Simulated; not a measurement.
# CaF6Ti, r2SCAN: a self-consistent calculation at fixed positions

Program: an electronic-structure code (development build), plane waves with its own PAW datasets. The cell is strained, with displaced atoms. It was generated, and needn't be a real material.

## Input

Lengths are in Å, energies in eV and positions fractional. Keys for the starting density, mixing and convergence are left out.

```yaml
crystal:
  lattice:
    - [3.025011, 1.612459, 4.823643]
    - [-2.977769, 1.618114, 4.792714]
    - [-2.996492, -4.877639, -0.003232]
  atoms:
    - { symbol: Ca, position: [0.026842, 0.489337, 0.488194] }
    - { symbol: F, position: [0.531996, 0.673071, 0.218369] }
    - { symbol: F, position: [0.976913, 0.189517, 0.700587] }
    - { symbol: F, position: [0.935063, 0.235016, 0.250945] }
    - { symbol: F, position: [0.541535, 0.293181, 0.786927] }
    - { symbol: F, position: [0.040764, 0.774745, 0.790303] }
    - { symbol: F, position: [0.032592, 0.771627, 0.258683] }
    - { symbol: Ti, position: [0.95476, 0.02924, 0.001079], spin: 1.0 }
kpoints:
  mp_grid: { grid: [4, 4, 4], shift: [0.5, 0.5, 0.5] }
magnetization:
  spin_polarized: true
scf:
  occupations: { method: fermi_dirac }
hamiltonian:
  pseudopotentials: { kind: paw }
  xc: r2scan
basis:
  ecutwfc: 500
```

## Result

- Free energy: -9195.1621 eV per cell, -1149.3953 eV per atom (its zero depends on the PAW datasets)
- Energy extrapolated to zero smearing: -9195.1621 eV per cell
- Valence electrons: 64
- k-points at the start of the run: 32
- Spin: collinear, with every site's spin moment under 0.01 μB

Electrons near each atom are the smooth valence density's integral over a sphere (radii in Å: Ca 1.40, F 0.96, Ti 1.40). The spheres may overlap, only waves up to 11 Å⁻¹ are summed, and the values aren't ionic charges.

| Atom | Electrons |
|---|---|
| Ca 1 | 8.71 |
| F 2 | 6.71 |
| F 3 | 6.71 |
| F 4 | 6.76 |
| F 5 | 6.79 |
| F 6 | 6.71 |
| F 7 | 6.80 |
| Ti 8 | 11.91 |

Long-wave Fourier components of the smooth valence density, as its integral over the cell times exp(-iG·r), in electrons:

| h k l | d, Å | Re | Im |
|---|---|---|---|
| 1 0 -1 | 4.826 | -3.69 | 4.06 |
| 1 1 0 | 4.812 | 18.0 | 1.59 |
| 0 1 0 | 4.806 | 1.59 | -2.15 |
| 0 0 1 | 4.630 | 3.63 | -1.18 |
| 1 0 0 | 4.197 | 27.0 | 4.72 |
| 0 1 1 | 4.158 | 24.6 | 5.16 |
| 1 1 -1 | 4.034 | 26.8 | 0.87 |
| 1 -1 -1 | 3.001 | 2.19 | -1.01 |
| 2 1 -1 | 2.956 | 0.04 | 7.20 |
| 1 2 0 | 2.934 | 2.87 | -2.84 |
| 1 1 1 | 2.909 | 3.22 | 4.45 |
| 0 1 -1 | 2.863 | 1.51 | -1.44 |
| 1 0 -2 | 2.858 | 1.04 | -2.24 |
| 2 0 -1 | 2.558 | -1.11 | 3.11 |

This state isn't known to be the ground state.
